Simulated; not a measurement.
# HCa2N2, a composed functional: a self-consistent calculation at fixed positions

Program: an electronic-structure code (development build), plane waves with its own PAW datasets. The cell is a known structure type with other elements put in, at an estimated volume. It was generated, and needn't be a real material.

## Input

Lengths are in Å, energies in eV and positions fractional. Keys for the starting density, mixing and convergence are left out.

```yaml
crystal:
  lattice:
    - [0.0, 3.460689, 0.0]
    - [3.460689, 0.0, 0.0]
    - [1.730344, 1.730344, -6.112242]
  atoms:
    - { symbol: H, position: [0.0, 0.0, 0.0] }
    - { symbol: Ca, position: [0.336, 0.336, 0.328] }
    - { symbol: Ca, position: [0.664, 0.664, 0.672] }
    - { symbol: "N", position: [0.1455, 0.1455, 0.709] }
    - { symbol: "N", position: [0.8545, 0.8545, 0.291] }
kpoints:
  mp_grid: { grid: [3, 3, 2], shift: [0, 0, 0] }
magnetization:
  spin_polarized: false
scf:
  occupations: { method: gaussian, width: 0.0302 }
hamiltonian:
  pseudopotentials: { kind: paw }
  xc:
    exchange: pbe
    correlation: pbe
    exx: { coeff: 0.133, omega: 0.198 }
basis:
  ecutwfc: 420
```

## Result

The hybrid ran on the mesh above. Its free energy and density were then corrected to a 5×5×3 mesh, by adding the change that a PBE run showed between the two meshes.

- Free energy: -4418.1511 eV per cell, -883.6302 eV per atom (its zero depends on the PAW datasets)
- Valence electrons: 31
- k-points at the start of the run: 8
- Spin: not polarised

Electrons near each atom are the smooth valence density's integral over a sphere (radii in Å: H 0.66, Ca 1.40, N 1.02). The spheres may overlap, only waves up to 11 Å⁻¹ are summed, and the values aren't ionic charges.

| Atom | Electrons |
|---|---|
| H 1 | 0.44 |
| Ca 2 | 8.67 |
| Ca 3 | 8.67 |
| N 4 | 4.65 |
| N 5 | 4.65 |

Long-wave Fourier components of the smooth valence density, as its integral over the cell times exp(-iG·r), in electrons:

| h k l | d, Å | Re | Im |
|---|---|---|---|
| 0 0 1 | 6.112 | -9.49 | 0.00 |
| 0 1 1 | 3.330 | -0.99 | 0.00 |
| 1 0 1 | 3.330 | -0.99 | 0.00 |
| 0 1 0 | 3.330 | -0.99 | 0.00 |
| 1 0 0 | 3.330 | -0.99 | 0.00 |
| 0 0 2 | 3.056 | -12.1 | 0.00 |
| 0 1 2 | 2.638 | 4.99 | 0.00 |
| 0 1 -1 | 2.638 | 4.99 | 0.00 |
| 1 0 2 | 2.638 | 4.99 | 0.00 |
| 1 0 -1 | 2.638 | 4.99 | 0.00 |
| 1 1 1 | 2.447 | 15.2 | 0.00 |
| 1 -1 0 | 2.447 | 15.2 | 0.00 |
| 1 1 0 | 2.272 | -4.99 | 0.00 |
| 1 1 2 | 2.272 | -4.99 | 0.00 |

This state isn't known to be the ground state.
